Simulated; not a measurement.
# B4Tm2, PBE +U: a self-consistent calculation at fixed positions

Program: an electronic-structure code (development build), plane waves with its own PAW datasets. The cell is strained, with displaced atoms. It was generated, and needn't be a real material.

## Input

Lengths are in Å, energies in eV and positions fractional. Keys for the starting density, mixing and convergence are left out.

```yaml
crystal:
  lattice:
    - [1.519809, 2.789801, -3.75128]
    - [-1.666913, 2.874177, -0.000417]
    - [1.604243, 2.83744, 3.823838]
  atoms:
    - { symbol: B, position: [0.409075, 0.348145, 0.903258] }
    - { symbol: B, position: [0.934194, 0.308049, 0.430208] }
    - { symbol: B, position: [0.082382, 0.646083, 0.594102] }
    - { symbol: B, position: [0.573016, 0.660965, 0.08339] }
    - { symbol: Tm, position: [0.988476, 0.013873, 0.00042] }
    - { symbol: Tm, position: [0.504445, 0.000635, 0.508914] }
kpoints:
  mp_grid: { grid: [4, 6, 4], shift: [0.0, 0.5, 0.0] }
magnetization:
  spin_polarized: true
scf:
  occupations: { method: fermi_dirac }
hamiltonian:
  pseudopotentials: { kind: paw }
  xc: pbe
  hubbard:
    projectors: all-electron-ortho-atomic
    sites: [{ species: Tm, l: f, u_eff: 4.62 }]
basis:
  ecutwfc: 420
```

## Result

- Free energy: -26447.8658 eV per cell, -4407.9776 eV per atom (its zero depends on the PAW datasets)
- Energy extrapolated to zero smearing: -26447.8271 eV per cell
- Valence electrons: 58
- k-points at the start of the run: 48
- Spin: collinear
- Total spin moment of the cell: about 3.9 μB

Electrons near each atom are the smooth valence density's integral over a sphere (radii in Å: B 1.15, Tm 1.40). The spheres may overlap, only waves up to 11 Å⁻¹ are summed, and the values aren't ionic charges. The spin moments are the program's own, from other spheres that don't overlap.

| Atom | Electrons | Spin moment, μB |
|---|---|---|
| B 1 | 3.05 | 0.00 |
| B 2 | 2.96 | 0.00 |
| B 3 | 3.09 | 0.00 |
| B 4 | 2.91 | 0.00 |
| Tm 5 | 21.03 | 1.95 |
| Tm 6 | 21.03 | 1.95 |

Long-wave Fourier components of the smooth valence density, as its integral over the cell times exp(-iG·r), in electrons:

| h k l | d, Å | Re | Im |
|---|---|---|---|
| 0 0 1 | 4.519 | -0.08 | 1.46 |
| 1 0 0 | 4.409 | 0.06 | 1.47 |
| 1 0 -1 | 3.787 | 27.7 | 1.68 |
| 1 1 0 | 3.043 | 0.10 | 0.27 |
| 0 1 1 | 3.042 | -0.12 | -0.48 |
| 0 1 0 | 2.852 | 27.4 | -1.53 |
| 1 1 1 | 2.842 | 27.7 | -1.70 |
| 1 0 1 | 2.762 | 27.0 | -0.14 |
| 1 0 -2 | 2.319 | 0.06 | 0.15 |
| 1 1 -1 | 2.293 | 27.6 | 0.29 |
| 0 1 2 | 2.288 | 27.3 | -2.63 |
| 2 0 -1 | 2.274 | -0.19 | 2.04 |
| 1 -1 -1 | 2.264 | 26.9 | 2.41 |
| 0 0 2 | 2.260 | 26.9 | -1.56 |

This state isn't known to be the ground state. An open f shell has many self-consistent states, and a run often ends in a higher one.
